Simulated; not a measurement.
# Y2C2I2, r2SCAN: a self-consistent calculation at fixed positions

Program: an electronic-structure code (development build), plane waves with its own PAW datasets. The cell is strained, with displaced atoms. It was generated, and needn't be a real material.

## Input

Lengths are in Å, energies in eV and positions fractional. Keys for the starting density, mixing and convergence are left out.

```yaml
crystal:
  lattice:
    - [0.00773, 3.838194, -0.004402]
    - [3.569274, -1.911925, 0.006059]
    - [0.528016, 0.012922, -10.369684]
  atoms:
    - { symbol: "Y", position: [0.145645, 0.288471, 0.872396] }
    - { symbol: "Y", position: [0.828823, 0.711168, 0.13837] }
    - { symbol: C, position: [0.441069, 0.839642, 0.971897] }
    - { symbol: C, position: [0.585682, 0.149491, 0.035138] }
    - { symbol: I, position: [0.158116, 0.360059, 0.323231] }
    - { symbol: I, position: [0.830484, 0.678324, 0.669246] }
kpoints:
  mp_grid: { grid: [5, 5, 2], shift: [0.0, 0.0, 0.5] }
magnetization:
  spin_polarized: false
scf:
  occupations: { method: gaussian, width: 0.2307 }
  lower_state_search: "off"
hamiltonian:
  pseudopotentials: { kind: paw }
  xc: r2scan
basis:
  ecutwfc: 500
```

## Result

- Free energy: -23284.9542 eV per cell, -3880.8257 eV per atom (its zero depends on the PAW datasets)
- Energy extrapolated to zero smearing: -23284.9400 eV per cell
- Valence electrons: 64
- k-points at the start of the run: 25
- Spin: not polarised

Electrons near each atom are the smooth valence density's integral over a sphere (radii in Å: Y 1.40, C 1.06, I 1.40). The spheres may overlap, only waves up to 11 Å⁻¹ are summed, and the values aren't ionic charges.

| Atom | Electrons |
|---|---|
| Y 1 | 8.95 |
| Y 2 | 8.99 |
| C 3 | 4.30 |
| C 4 | 4.28 |
| I 5 | 15.22 |
| I 6 | 15.17 |

Long-wave Fourier components of the smooth valence density, as the integral over the cell of the density times exp(-iG·r), in electrons:

| h k l | d, Å | Re | Im |
|---|---|---|---|
| 0 0 1 | 10.370 | 6.08 | -0.97 |
| 0 0 2 | 5.185 | -11.2 | -0.97 |
| 0 1 0 | 3.569 | -12.5 | 1.63 |
| 0 0 3 | 3.457 | 17.3 | 2.29 |
| 0 1 1 | 3.427 | -2.58 | 0.92 |
| 1 0 0 | 3.386 | 13.1 | 1.35 |
| 1 -1 0 | 3.375 | 13.2 | 2.74 |
| 0 1 -1 | 3.324 | 15.1 | -3.31 |
| 1 0 1 | 3.243 | -14.3 | -0.31 |
| 1 -1 -1 | 3.230 | -13.9 | -1.19 |
| 1 0 -1 | 3.195 | 3.25 | 0.13 |
| 1 -1 1 | 3.189 | 6.63 | 2.91 |
| 0 1 2 | 3.010 | 31.2 | -2.18 |
| 0 1 -2 | 2.874 | -12.9 | 0.89 |

This state isn't known to be the ground state.
